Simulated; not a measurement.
# AlO6Sr2, PBE: a self-consistent calculation at fixed positions

Program: an electronic-structure code (development build), plane waves with its own PAW datasets. The cell is a crystal's, with a point defect. It was generated, and needn't be a real material.

## Input

Lengths are in Å, energies in eV and positions fractional. Keys for the starting density, mixing and convergence are left out.

```yaml
crystal:
  lattice:
    - [0.041998, 5.704273, 0.106388]
    - [5.683509, 0.041998, 0.077288]
    - [2.807574, 2.797181, -3.914064]
  atoms:
    - { symbol: Al, position: [0.489412, 0.509505, 0.994144] }
    - { symbol: O, position: [0.229652, 0.28017, 0.008783] }
    - { symbol: O, position: [0.284194, 0.760295, 0.993429] }
    - { symbol: O, position: [0.767433, 0.699732, 0.011057] }
    - { symbol: O, position: [0.704816, 0.244324, 0.99867] }
    - { symbol: O, position: [0.267422, 0.266996, 0.47287] }
    - { symbol: O, position: [0.748004, 0.749059, 0.509606] }
    - { symbol: Sr, position: [0.770542, 0.254097, 0.496587] }
    - { symbol: Sr, position: [0.247301, 0.743955, 0.494908] }
kpoints:
  mp_grid: { grid: [4, 4, 5], shift: [0.0, 0.5, 0.0] }
magnetization:
  spin_polarized: false
scf:
  occupations: { method: fermi_dirac }
  lower_state_search: "off"
hamiltonian:
  pseudopotentials: { kind: paw }
  xc: pbe
total_charge: -1
basis:
  ecutwfc: 420
```

## Result

- Free energy: -11023.8628 eV per cell, -1224.8736 eV per atom (its zero depends on the PAW datasets)
- Energy extrapolated to zero smearing: -11023.6244 eV per cell
- Valence electrons: 60
- k-points at the start of the run: 40
- Spin: not polarised

Electrons near each atom are the smooth valence density's integral over a sphere (radii in Å: Al 1.40, O 0.95, Sr 1.40). The spheres may overlap, only waves up to 11 Å⁻¹ are summed, and the values aren't ionic charges.

| Atom | Electrons |
|---|---|
| Al 1 | 3.82 |
| O 2 | 5.52 |
| O 3 | 5.56 |
| O 4 | 5.49 |
| O 5 | 5.51 |
| O 6 | 5.51 |
| O 7 | 5.50 |
| Sr 8 | 8.03 |
| Sr 9 | 8.02 |

Long-wave Fourier components of the smooth valence density, as its integral over the cell times exp(-iG·r), in electrons:

| h k l | d, Å | Re | Im |
|---|---|---|---|
| 1 0 0 | 4.728 | -2.39 | -0.23 |
| 0 1 0 | 4.693 | -4.55 | -0.06 |
| 0 1 1 | 4.575 | -3.68 | 0.07 |
| 1 0 1 | 4.564 | -4.04 | -0.37 |
| 1 1 1 | 4.053 | -1.06 | 0.22 |
| 0 0 1 | 4.003 | -0.64 | -1.24 |
| 1 -1 0 | 3.996 | -1.23 | -0.09 |
| 1 1 0 | 2.915 | 0.50 | -0.05 |
| 2 0 1 | 2.850 | 1.67 | -1.37 |
| 0 2 1 | 2.841 | 1.54 | -0.55 |
| 1 -1 -1 | 2.838 | 0.14 | -0.40 |
| 1 -1 1 | 2.818 | -0.03 | -2.27 |
| 1 1 2 | 2.785 | 0.07 | 0.99 |
| 2 1 1 | 2.473 | -5.73 | -0.21 |

This state isn't known to be the ground state.
